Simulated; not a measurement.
# Ce4Rh4Sb4, a composed functional: a self-consistent calculation at fixed positions

Program: an electronic-structure code (development build), plane waves with its own PAW datasets. The cell is a slab in vacuum. It was generated, and needn't be a real material.

## Input

Lengths are in Å, energies in eV and positions fractional. Keys for the starting density, mixing and convergence are left out.

```yaml
crystal:
  lattice:
    - [7.807032, 0.0, 0.0]
    - [-0.00086, -4.586399, 0.0]
    - [0.0, 0.0, 19.8531]
  atoms:
    - { symbol: Ce, position: [0.698012, 0.260261, 0.336595] }
    - { symbol: Ce, position: [0.203525, 0.740824, 0.14162] }
    - { symbol: Ce, position: [0.799577, 0.247262, 0.151479] }
    - { symbol: Ce, position: [0.300114, 0.74117, 0.328054] }
    - { symbol: Rh, position: [0.416985, 0.250144, 0.075208] }
    - { symbol: Rh, position: [0.912723, 0.744687, 0.036039] }
    - { symbol: Rh, position: [0.086248, 0.25892, 0.26157] }
    - { symbol: Rh, position: [0.587071, 0.752395, 0.217401] }
    - { symbol: Sb, position: [0.092749, 0.248368, 0.033352] }
    - { symbol: Sb, position: [0.589307, 0.747785, 0.07663] }
    - { symbol: Sb, position: [0.411328, 0.255475, 0.218327] }
    - { symbol: Sb, position: [0.908729, 0.741595, 0.26097] }
kpoints:
  mp_grid: { grid: [3, 4, 1], shift: [0.5, 0.0, 0.0] }
magnetization:
  spin_polarized: false
scf:
  occupations: { method: fermi_dirac, width: 0.0198 }
  lower_state_search: "off"
hamiltonian:
  pseudopotentials: { kind: paw }
  xc:
    exchange: { pbe: { weight: 1.0, kappa: 0.956, mu: 0.1838 } }
    correlation: pbesol
basis:
  ecutwfc: 420
```

## Result

- Free energy: -77618.0973 eV per cell, -6468.1748 eV per atom (its zero depends on the PAW datasets)
- Energy extrapolated to zero smearing: -77618.0765 eV per cell
- Valence electrons: 176
- k-points at the start of the run: 7
- Spin: not polarised

Electrons near each atom are the smooth valence density's integral over a sphere (radii in Å: Ce 1.40, Rh 1.40, Sb 1.40). The spheres may overlap, only waves up to 11 Å⁻¹ are summed, and the values aren't ionic charges.

| Atom | Electrons |
|---|---|
| Ce 1 | 9.31 |
| Ce 2 | 9.34 |
| Ce 3 | 9.35 |
| Ce 4 | 9.31 |
| Rh 5 | 16.25 |
| Rh 6 | 16.13 |
| Rh 7 | 16.29 |
| Rh 8 | 16.36 |
| Sb 9 | 13.18 |
| Sb 10 | 13.27 |
| Sb 11 | 13.34 |
| Sb 12 | 13.36 |

Long-wave Fourier components of the smooth valence density, as the integral over the cell of the density times exp(-iG·r), in electrons:

| h k l | d, Å | Re | Im |
|---|---|---|---|
| 0 0 1 | 19.853 | 65.8 | -123 |
| 0 0 2 | 9.927 | -29.9 | -47.6 |
| 1 0 0 | 7.807 | -0.89 | 0.25 |
| 1 0 1 | 7.266 | 2.12 | 6.02 |
| 1 0 -1 | 7.266 | 1.46 | -6.98 |
| 0 0 3 | 6.618 | 17.9 | -0.60 |
| 1 0 2 | 6.136 | 7.34 | 11.7 |
| 1 0 -2 | 6.136 | 7.41 | -12.3 |
| 1 0 3 | 5.048 | 22.4 | 9.03 |
| 1 0 -3 | 5.048 | 22.4 | -11.6 |
| 0 0 4 | 4.963 | 30.1 | -39.7 |
| 0 1 0 | 4.586 | -3.35 | 0.01 |
| 0 1 1 | 4.469 | -0.51 | 4.22 |
| 0 1 -1 | 4.469 | 0.14 | -1.27 |

This state isn't known to be the ground state. Spin polarisation was switched off, and a magnetic state may lie much lower.
